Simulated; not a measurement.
# Ni6N8, r2SCAN: a self-consistent calculation at fixed positions

Program: an electronic-structure code (development build), plane waves with its own PAW datasets. The cell is a known structure type with other elements put in, at an estimated volume. It was generated, and needn't be a real material.

## Input

Lengths are in Å, energies in eV and positions fractional. Keys for the starting density, mixing and convergence are left out.

```yaml
crystal:
  lattice:
    - [0.0, 4.11784261, 4.11784261]
    - [4.11784261, 0.0, 4.11784261]
    - [4.11784261, 4.11784261, 0.0]
  atoms:
    - { symbol: Ni, position: [0.125, 0.125, 0.125] }
    - { symbol: Ni, position: [0.875, 0.875, 0.875] }
    - { symbol: Ni, position: [0.5, 0.5, 0.5] }
    - { symbol: Ni, position: [0.0, 0.5, 0.5] }
    - { symbol: Ni, position: [0.5, 0.5, 0.0] }
    - { symbol: Ni, position: [0.5, 0.0, 0.5] }
    - { symbol: "N", position: [0.263, 0.263, 0.263] }
    - { symbol: "N", position: [0.289, 0.737, 0.737] }
    - { symbol: "N", position: [0.263, 0.263, 0.711] }
    - { symbol: "N", position: [0.737, 0.289, 0.737] }
    - { symbol: "N", position: [0.711, 0.263, 0.263] }
    - { symbol: "N", position: [0.737, 0.737, 0.737] }
    - { symbol: "N", position: [0.263, 0.711, 0.263] }
    - { symbol: "N", position: [0.737, 0.737, 0.289] }
kpoints:
  mp_grid: { grid: [4, 4, 4], shift: [0.0, 0.0, 0.0] }
magnetization:
  spin_polarized: false
scf:
  occupations: { method: fermi_dirac }
  lower_state_search: "off"
hamiltonian:
  pseudopotentials: { kind: paw }
  xc: r2scan
basis:
  ecutwfc: 500
```

## Result

- Free energy: -38141.3456 eV per cell, -2724.3818 eV per atom (its zero depends on the PAW datasets)
- Energy extrapolated to zero smearing: -38141.1939 eV per cell
- Valence electrons: 148
- k-points at the start of the run: 8
- Spin: not polarised

Electrons near each atom are the smooth valence density's integral over a sphere (radii in Å: Ni 1.38, N 1.02). The spheres may overlap, only waves up to 11 Å⁻¹ are summed, and the values aren't ionic charges.

| Atom | Electrons |
|---|---|
| Ni 1 | 17.87 |
| Ni 2 | 17.87 |
| Ni 3 | 18.62 |
| Ni 4 | 18.62 |
| Ni 5 | 18.62 |
| Ni 6 | 18.62 |
| N 7 | 4.76 |
| N 8 | 4.76 |
| N 9 | 4.76 |
| N 10 | 4.76 |
| N 11 | 4.76 |
| N 12 | 4.76 |
| N 13 | 4.76 |
| N 14 | 4.76 |

Long-wave Fourier components of the smooth valence density, as its integral over the cell times exp(-iG·r), in electrons:

| h k l | d, Å | Re | Im |
|---|---|---|---|
| 0 0 1 | 4.755 | -13.4 | 0.00 |
| 0 1 0 | 4.755 | -13.4 | 0.00 |
| 1 0 0 | 4.755 | -13.4 | 0.00 |
| 1 1 1 | 4.755 | 13.4 | 0.00 |
| 0 1 -1 | 2.912 | 27.1 | 0.00 |
| 1 0 -1 | 2.912 | 27.1 | 0.00 |
| 1 1 2 | 2.912 | -27.1 | 0.00 |
| 1 2 1 | 2.912 | -27.1 | 0.00 |
| 1 -1 0 | 2.912 | 27.1 | 0.00 |
| 2 1 1 | 2.912 | -27.1 | 0.00 |
| 0 1 2 | 2.483 | -40.7 | 0.00 |
| 0 2 1 | 2.483 | -40.7 | 0.00 |
| 1 0 2 | 2.483 | -40.7 | 0.00 |
| 1 1 -1 | 2.483 | 40.7 | 0.00 |

This state isn't known to be the ground state.
